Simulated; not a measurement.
# SnI3, r2SCAN: a self-consistent calculation at fixed positions

Program: an electronic-structure code (development build), plane waves with its own PAW datasets. The cell is a crystal's, with a point defect. It was generated, and needn't be a real material.

## Input

Lengths are in Å, energies in eV and positions fractional. Keys for the starting density, mixing and convergence are left out.

```yaml
crystal:
  lattice:
    - [6.154919, 0.02782, 0.002048]
    - [0.02782, 6.221016, 0.001698]
    - [0.002048, 0.001698, 6.08563]
  atoms:
    - { symbol: Sn, position: [0.976737, 0.98156, 0.001803] }
    - { symbol: I, position: [0.23298, 0.257299, 0.266834] }
    - { symbol: I, position: [0.74155, 0.752231, 0.248724] }
    - { symbol: I, position: [0.253537, 0.751807, 0.759091] }
kpoints:
  mp_grid: { grid: [3, 3, 3], shift: [0.0, 0.5, 0.0] }
magnetization:
  spin_polarized: false
scf:
  occupations: { method: fermi_dirac, width: 0.0648 }
  lower_state_search: "off"
hamiltonian:
  pseudopotentials: { kind: paw }
  xc: r2scan
basis:
  ecutwfc: 500
```

## Result

- Free energy: -28623.1886 eV per cell, -7155.7971 eV per atom (its zero depends on the PAW datasets)
- Energy extrapolated to zero smearing: -28623.1549 eV per cell
- Valence electrons: 65
- k-points at the start of the run: 14
- Spin: not polarised

Electrons near each atom are the smooth valence density's integral over a sphere (radii in Å: Sn 1.40, I 1.40). The spheres may overlap, only waves up to 11 Å⁻¹ are summed, and the values aren't ionic charges.

| Atom | Electrons |
|---|---|
| Sn 1 | 12.20 |
| I 2 | 15.04 |
| I 3 | 15.13 |
| I 4 | 15.08 |

Long-wave Fourier components of the smooth valence density, as its integral over the cell times exp(-iG·r), in electrons:

| h k l | d, Å | Re | Im |
|---|---|---|---|
| 0 1 0 | 6.221 | 11.5 | 16.1 |
| 1 0 0 | 6.155 | 12.2 | -13.1 |
| 0 0 1 | 6.086 | 11.2 | -14.8 |
| 1 1 0 | 4.395 | -3.14 | 0.94 |
| 1 -1 0 | 4.356 | 23.0 | 3.26 |
| 0 1 1 | 4.351 | -2.70 | 3.85 |
| 0 1 -1 | 4.349 | 23.0 | 3.00 |
| 1 0 1 | 4.329 | 22.9 | 1.11 |
| 1 0 -1 | 4.326 | -3.19 | 3.29 |
| 1 1 1 | 3.564 | 9.92 | 36.9 |
| 1 1 -1 | 3.562 | 11.4 | -32.0 |
| 1 -1 1 | 3.542 | 9.92 | -34.1 |
| 1 -1 -1 | 3.542 | 5.00 | 34.5 |
| 0 2 0 | 3.110 | -23.0 | 3.44 |

This state isn't known to be the ground state.
